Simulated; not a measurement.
# Tb2O6Mn2, r2SCAN +U: a self-consistent calculation at fixed positions

Program: an electronic-structure code (development build), plane waves with its own PAW datasets. The cell is a known structure type with other elements put in, at an estimated volume. It was generated, and needn't be a real material.

## Input

Lengths are in Å, energies in eV and positions fractional. Keys for the starting density, mixing and convergence are left out.

```yaml
crystal:
  lattice:
    - [2.671924, 1.542632, 4.299064]
    - [-2.671924, 1.542632, 4.299064]
    - [0.0, -3.085273, 4.299064]
  atoms:
    - { symbol: Tb, position: [0.75, 0.75, 0.75] }
    - { symbol: Tb, position: [0.25, 0.25, 0.25] }
    - { symbol: O, position: [0.8067, 0.6933, 0.25] }
    - { symbol: O, position: [0.25, 0.8067, 0.6933] }
    - { symbol: O, position: [0.6933, 0.25, 0.8067] }
    - { symbol: O, position: [0.1933, 0.3067, 0.75] }
    - { symbol: O, position: [0.75, 0.1933, 0.3067] }
    - { symbol: O, position: [0.3067, 0.75, 0.1933] }
    - { symbol: Mn, position: [0.0, 0.0, 0.0] }
    - { symbol: Mn, position: [0.5, 0.5, 0.5] }
kpoints:
  mp_grid: { grid: [4, 4, 4], shift: [0.0, 0.0, 0.0] }
magnetization:
  spin_polarized: false
scf:
  occupations: { method: fermi_dirac }
hamiltonian:
  pseudopotentials: { kind: paw }
  xc: r2scan
  hubbard:
    projectors: all-electron-ortho-atomic
    sites:
      - { species: Mn, l: d, u_eff: 3.21 }
      - { species: Tb, l: f, u_eff: 2.45 }
basis:
  ecutwfc: 500
```

## Result

- Free energy: -31125.9537 eV per cell, -3112.5954 eV per atom (its zero depends on the PAW datasets)
- Energy extrapolated to zero smearing: -31125.9426 eV per cell
- Valence electrons: 104
- k-points at the start of the run: 36 (the crystal's symmetry wasn't imposed)
- Spin: not polarised

Electrons near each atom are the smooth valence density's integral over a sphere (radii in Å: Tb 1.40, O 0.95, Mn 1.40). The spheres may overlap, only waves up to 11 Å⁻¹ are summed, and the values aren't ionic charges.

| Atom | Electrons |
|---|---|
| Tb 1 | 16.66 |
| Tb 2 | 16.66 |
| O 3 | 5.81 |
| O 4 | 5.80 |
| O 5 | 5.81 |
| O 6 | 5.81 |
| O 7 | 5.80 |
| O 8 | 5.81 |
| Mn 9 | 15.97 |
| Mn 10 | 15.97 |

Eigenvalues of the Hubbard occupation matrices (for one spin):

- Tb 1 4f: 0.03 0.03 0.04 1.00 1.00 1.00 1.00
- Tb 2 4f: 0.03 0.03 0.04 1.00 1.00 1.00 1.00
- Mn 9 3d: 0.16 0.26 0.26 0.97 0.98
- Mn 10 3d: 0.16 0.26 0.26 0.97 0.98

Long-wave Fourier components of the smooth valence density, as its integral over the cell times exp(-iG·r), in electrons:

| h k l | d, Å | Re | Im |
|---|---|---|---|
| 0 0 1 | 4.356 | 0.02 | 0.00 |
| 0 1 1 | 3.760 | 5.26 | 0.00 |
| 1 0 1 | 3.760 | 5.25 | 0.00 |
| 1 1 0 | 3.760 | 5.22 | 0.00 |
| 1 -1 0 | 2.672 | 30.5 | 0.00 |
| 0 1 -1 | 2.672 | 30.6 | 0.00 |
| 1 0 -1 | 2.672 | 30.6 | 0.00 |
| 1 1 2 | 2.646 | 32.6 | 0.00 |
| 1 2 1 | 2.646 | 32.4 | 0.00 |
| 2 1 1 | 2.646 | 32.5 | 0.00 |
| 1 -1 1 | 2.278 | 0.14 | 0.00 |
| 1 1 -1 | 2.278 | 0.20 | 0.00 |
| 0 2 1 | 2.269 | -9.83 | 0.00 |
| 2 0 1 | 2.269 | 9.69 | 0.00 |

This state isn't known to be the ground state.
